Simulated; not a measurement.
# PtO2H, PBE: a self-consistent calculation at fixed positions

Program: an electronic-structure code (development build), plane waves with its own PAW datasets. The cell is a known structure type with other elements put in, then strained and with its atoms displaced. It was generated, and needn't be a real material.

## Input

Lengths are in Å, energies in eV and positions fractional. Keys for the starting density, mixing and convergence are left out.

```yaml
crystal:
  lattice:
    - [2.964762, 0.05198, -0.065345]
    - [-1.437365, 2.559227, 0.003249]
    - [-1.569292, 0.782758, 4.919252]
  atoms:
    - { symbol: Pt, position: [0.03486, 0.990126, 0.995861] }
    - { symbol: O, position: [0.423464, 0.562616, 0.244145] }
    - { symbol: O, position: [0.563442, 0.346447, 0.757901] }
    - { symbol: H, position: [0.471139, 0.521508, 0.4754] }
kpoints:
  mp_grid: { grid: [7, 7, 4], shift: [0.0, 0.5, 0.5] }
magnetization:
  spin_polarized: false
scf:
  occupations: { method: gaussian, width: 0.0685 }
  lower_state_search: "off"
hamiltonian:
  pseudopotentials: { kind: paw }
  xc: pbe
basis:
  ecutwfc: 420
```

## Result

- Free energy: -13669.2945 eV per cell, -3417.3236 eV per atom (its zero depends on the PAW datasets)
- Energy extrapolated to zero smearing: -13669.2907 eV per cell
- Valence electrons: 31
- k-points at the start of the run: 98
- Spin: not polarised

Electrons near each atom are the smooth valence density's integral over a sphere (radii in Å: Pt 1.40, O 0.95, H 0.66). The spheres may overlap, only waves up to 11 Å⁻¹ are summed, and the values aren't ionic charges.

| Atom | Electrons |
|---|---|
| Pt 1 | 17.37 |
| O 2 | 5.77 |
| O 3 | 5.69 |
| H 4 | 0.76 |

Long-wave Fourier components of the smooth valence density, as its integral over the cell times exp(-iG·r), in electrons:

| h k l | d, Å | Re | Im |
|---|---|---|---|
| 0 0 1 | 4.892 | 14.2 | 0.26 |
| 0 1 0 | 2.554 | 2.84 | -1.08 |
| 1 0 0 | 2.547 | 1.41 | -2.34 |
| 1 -1 -1 | 2.506 | 1.52 | -1.16 |
| 1 0 -1 | 2.496 | 12.0 | -1.99 |
| 0 0 2 | 2.446 | 1.57 | 0.67 |
| 0 1 1 | 2.421 | 13.1 | 2.00 |
| 1 -1 0 | 2.375 | 11.6 | -2.99 |
| 0 1 -1 | 2.134 | 3.42 | -1.09 |
| 1 -1 -2 | 2.110 | 3.81 | -1.58 |
| 1 0 1 | 2.079 | 4.21 | -1.32 |
| 1 0 -2 | 1.998 | 11.4 | -1.38 |
| 0 1 2 | 1.919 | 10.1 | 1.82 |
| 1 -1 1 | 1.893 | 10.3 | -2.87 |

This state isn't known to be the ground state.
